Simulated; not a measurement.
# Cu2Ba2Te6Y2, r2SCAN +U: a self-consistent calculation at fixed positions

Program: an electronic-structure code (development build), plane waves with its own PAW datasets. The cell matches entry 1522271 of the Crystallography Open Database, at 0.989 times its volume per atom.

## Input

Lengths are in Å, energies in eV and positions fractional. Keys for the starting density, mixing and convergence are left out.

```yaml
crystal:
  lattice:
    - [4.385323, 0.0, 0.0]
    - [2.192661, -7.326807, 0.0]
    - [0.0, 0.0, -11.246794]
  atoms:
    - { symbol: Cu, position: [0.4673, 0.0654, 0.75] }
    - { symbol: Cu, position: [0.5327, 0.9346, 0.25] }
    - { symbol: Ba, position: [0.74997, 0.50006, 0.75] }
    - { symbol: Ba, position: [0.25003, 0.49994, 0.25] }
    - { symbol: Te, position: [0.3622, 0.2756, 0.94085] }
    - { symbol: Te, position: [0.6378, 0.7244, 0.44085] }
    - { symbol: Te, position: [0.6378, 0.7244, 0.05915] }
    - { symbol: Te, position: [0.3622, 0.2756, 0.55915] }
    - { symbol: "Y", position: [0.0, 0.0, 0.0] }
    - { symbol: "Y", position: [0.0, 0.0, 0.5] }
    - { symbol: Te, position: [0.07094, 0.85812, 0.75] }
    - { symbol: Te, position: [0.92906, 0.14188, 0.25] }
kpoints:
  mp_grid: { grid: [4, 3, 2], shift: [0.5, 0.5, 0.0] }
magnetization:
  spin_polarized: false
scf:
  occupations: { method: fermi_dirac, width: 0.0186 }
  lower_state_search: "off"
hamiltonian:
  pseudopotentials: { kind: paw }
  xc: r2scan
  hubbard: { projectors: atomic, sites: [{ species: Cu, l: d, u_eff: 2.37 }] }
basis:
  ecutwfc: 500
```

## Result

- Free energy: -74897.2977 eV per cell, -6241.4415 eV per atom (its zero depends on the PAW datasets)
- Energy extrapolated to zero smearing: -74897.2977 eV per cell
- Valence electrons: 176
- k-points at the start of the run: 12
- Spin: not polarised

Electrons near each atom are the smooth valence density's integral over a sphere (radii in Å: Cu 1.40, Ba 1.40, Te 1.40, Y 1.40). The spheres may overlap, only waves up to 11 Å⁻¹ are summed, and the values aren't ionic charges.

| Atom | Electrons |
|---|---|
| Cu 1 | 18.49 |
| Cu 2 | 18.49 |
| Ba 3 | 7.34 |
| Ba 4 | 7.34 |
| Te 5 | 14.27 |
| Te 6 | 14.27 |
| Te 7 | 14.27 |
| Te 8 | 14.27 |
| Y 9 | 8.80 |
| Y 10 | 8.80 |
| Te 11 | 14.33 |
| Te 12 | 14.33 |

Eigenvalues of the Hubbard occupation matrices (for one spin):

- Cu 1 3d: 0.99 0.99 0.99 0.99 0.99
- Cu 2 3d: 0.99 0.99 0.99 0.99 0.99

Long-wave Fourier components of the smooth valence density, as its integral over the cell times exp(-iG·r), in electrons:

| h k l | d, Å | Re | Im |
|---|---|---|---|
| 0 1 0 | 7.327 | 44.7 | 0.00 |
| 0 1 1 | 6.139 | 12.5 | 0.00 |
| 0 1 -1 | 6.139 | -12.5 | 0.00 |
| 0 0 2 | 5.623 | -19.0 | 0.00 |
| 0 1 2 | 4.461 | -25.7 | 0.00 |
| 0 1 -2 | 4.461 | -25.7 | 0.00 |
| 1 1 0 | 4.201 | -27.5 | 0.00 |
| 1 0 0 | 4.201 | -27.5 | 0.00 |
| 1 0 1 | 3.936 | 19.3 | 0.00 |
| 1 0 -1 | 3.936 | -19.3 | 0.00 |
| 1 1 1 | 3.936 | -19.3 | 0.00 |
| 1 1 -1 | 3.936 | 19.3 | 0.00 |
| 0 2 0 | 3.663 | -3.19 | 0.00 |
| 0 2 1 | 3.483 | -3.02 | 0.00 |

This state isn't known to be the ground state.
